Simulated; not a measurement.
# Ag2P6NaMo, r2SCAN: a self-consistent calculation at fixed positions

Program: an electronic-structure code (development build), plane waves with its own PAW datasets. The cell is a known structure type with other elements put in, at an estimated volume. It was generated, and needn't be a real material.

## Input

Lengths are in Å, energies in eV and positions fractional. Keys for the starting density, mixing and convergence are left out.

```yaml
crystal:
  lattice:
    - [0.0, 4.500053, 4.500053]
    - [4.500053, 0.0, 4.500053]
    - [4.500053, 4.500053, 0.0]
  atoms:
    - { symbol: Ag, position: [0.25, 0.25, 0.25] }
    - { symbol: Ag, position: [0.75, 0.75, 0.75] }
    - { symbol: P, position: [0.765, 0.235, 0.235] }
    - { symbol: P, position: [0.235, 0.765, 0.235] }
    - { symbol: P, position: [0.235, 0.765, 0.765] }
    - { symbol: P, position: [0.765, 0.235, 0.765] }
    - { symbol: P, position: [0.235, 0.235, 0.765] }
    - { symbol: P, position: [0.765, 0.765, 0.235] }
    - { symbol: Na, position: [0.5, 0.5, 0.5] }
    - { symbol: Mo, position: [0.0, 0.0, 0.0] }
kpoints:
  mp_grid: { grid: [4, 4, 4], shift: [0.0, 0.0, 0.0] }
magnetization:
  spin_polarized: false
scf:
  occupations: { method: cold, width: 0.0452 }
  lower_state_search: "off"
hamiltonian:
  pseudopotentials: { kind: paw }
  xc: r2scan
basis:
  ecutwfc: 500
```

## Result

- Free energy: -26206.6990 eV per cell, -2620.6699 eV per atom (its zero depends on the PAW datasets)
- Energy extrapolated to zero smearing: -26206.6992 eV per cell
- Valence electrons: 91
- k-points at the start of the run: 8
- Spin: not polarised

Electrons near each atom are the smooth valence density's integral over a sphere (radii in Å: Ag 1.40, P 1.39, Na 1.40, Mo 1.40). The spheres may overlap, only waves up to 11 Å⁻¹ are summed, and the values aren't ionic charges.

| Atom | Electrons |
|---|---|
| Ag 1 | 17.82 |
| Ag 2 | 17.82 |
| P 3 | 4.62 |
| P 4 | 4.62 |
| P 5 | 4.62 |
| P 6 | 4.62 |
| P 7 | 4.62 |
| P 8 | 4.62 |
| Na 9 | 9.19 |
| Mo 10 | 14.57 |

Long-wave Fourier components of the smooth valence density, as its integral over the cell times exp(-iG·r), in electrons:

| h k l | d, Å | Re | Im |
|---|---|---|---|
| 0 0 1 | 5.196 | 5.35 | 0.00 |
| 0 1 0 | 5.196 | 5.35 | 0.00 |
| 1 0 0 | 5.196 | 5.35 | 0.00 |
| 1 1 1 | 5.196 | 5.35 | 0.00 |
| 0 1 1 | 4.500 | -6.51 | 0.00 |
| 1 0 1 | 4.500 | -6.51 | 0.00 |
| 1 1 0 | 4.500 | -6.51 | 0.00 |
| 0 1 -1 | 3.182 | 37.8 | 0.00 |
| 1 0 -1 | 3.182 | 37.8 | 0.00 |
| 1 1 2 | 3.182 | 37.8 | 0.00 |
| 1 2 1 | 3.182 | 37.8 | 0.00 |
| 1 -1 0 | 3.182 | 37.8 | 0.00 |
| 2 1 1 | 3.182 | 37.8 | 0.00 |
| 0 1 2 | 2.714 | 0.43 | 0.00 |

This state isn't known to be the ground state.
